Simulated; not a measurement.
# Ir2Os2, PBEsol: a self-consistent calculation at fixed positions

Program: an electronic-structure code (development build), plane waves with its own PAW datasets. The cell is a known structure type with other elements put in, at an estimated volume. It was generated, and needn't be a real material.

## Input

Lengths are in Å, energies in eV and positions fractional. Keys for the starting density, mixing and convergence are left out.

```yaml
crystal:
  lattice:
    - [4.332789, 0.0, 0.0]
    - [0.0, 2.692218, 0.0]
    - [0.0, 0.0, 4.699642]
  atoms:
    - { symbol: Ir, position: [0.25, 0.5, 0.667], spin: 1, spin_axis: [0.70508, -0.27128, -0.65519] }
    - { symbol: Ir, position: [0.75, 0.5, 0.333], spin: 1, spin_axis: [-0.41369, 0.8772, -0.2437] }
    - { symbol: Os, position: [0.25, 0.0, 0.167], spin: 2, spin_axis: [-0.49932, -0.28821, 0.81708] }
    - { symbol: Os, position: [0.75, 0.0, 0.833], spin: 2, spin_axis: [-0.52213, -0.72265, -0.45295] }
kpoints:
  mp_grid: { grid: [4, 7, 4], shift: [0.5, 0.0, 0.5] }
magnetization:
  noncollinear: true
  spin_orbit: false
scf:
  occupations: { method: fermi_dirac, width: 0.0148 }
hamiltonian:
  pseudopotentials: { kind: paw }
  xc: pbesol
basis:
  ecutwfc: 420
```

## Result

- Free energy: -46100.1441 eV per cell, -11525.0360 eV per atom (its zero depends on the PAW datasets)
- Energy extrapolated to zero smearing: -46100.1427 eV per cell
- Valence electrons: 66
- k-points at the start of the run: 32
- Spin: spinor wavefunctions, with every site's spin moment under 0.01 μB

Electrons near each atom are the smooth valence density's integral over a sphere (radii in Å: Ir 1.40, Os 1.40). The spheres may overlap, only waves up to 11 Å⁻¹ are summed, and the values aren't ionic charges.

| Atom | Electrons |
|---|---|
| Ir 1 | 16.39 |
| Ir 2 | 16.39 |
| Os 3 | 15.21 |
| Os 4 | 15.21 |

Long-wave Fourier components of the smooth valence density, as its integral over the cell times exp(-iG·r), in electrons:

| h k l | d, Å | Re | Im |
|---|---|---|---|
| 0 0 1 | 4.700 | -0.95 | 0.00 |
| 1 0 1 | 3.186 | 1.52 | 0.00 |
| 1 0 -1 | 3.186 | -1.52 | 0.00 |
| 0 1 0 | 2.692 | -1.61 | 0.00 |
| 0 0 2 | 2.350 | -14.1 | 0.00 |
| 0 1 1 | 2.336 | 13.8 | 0.00 |
| 0 1 -1 | 2.336 | 13.8 | 0.00 |
| 2 0 0 | 2.166 | -24.6 | 0.00 |
| 1 0 2 | 2.066 | -19.6 | 0.00 |
| 1 0 -2 | 2.066 | 19.6 | 0.00 |
| 1 1 1 | 2.056 | -19.5 | 0.00 |
| 1 1 -1 | 2.056 | 19.5 | 0.00 |
| 1 -1 1 | 2.056 | -19.5 | 0.00 |
| 1 -1 -1 | 2.056 | 19.5 | 0.00 |

This state isn't known to be the ground state.
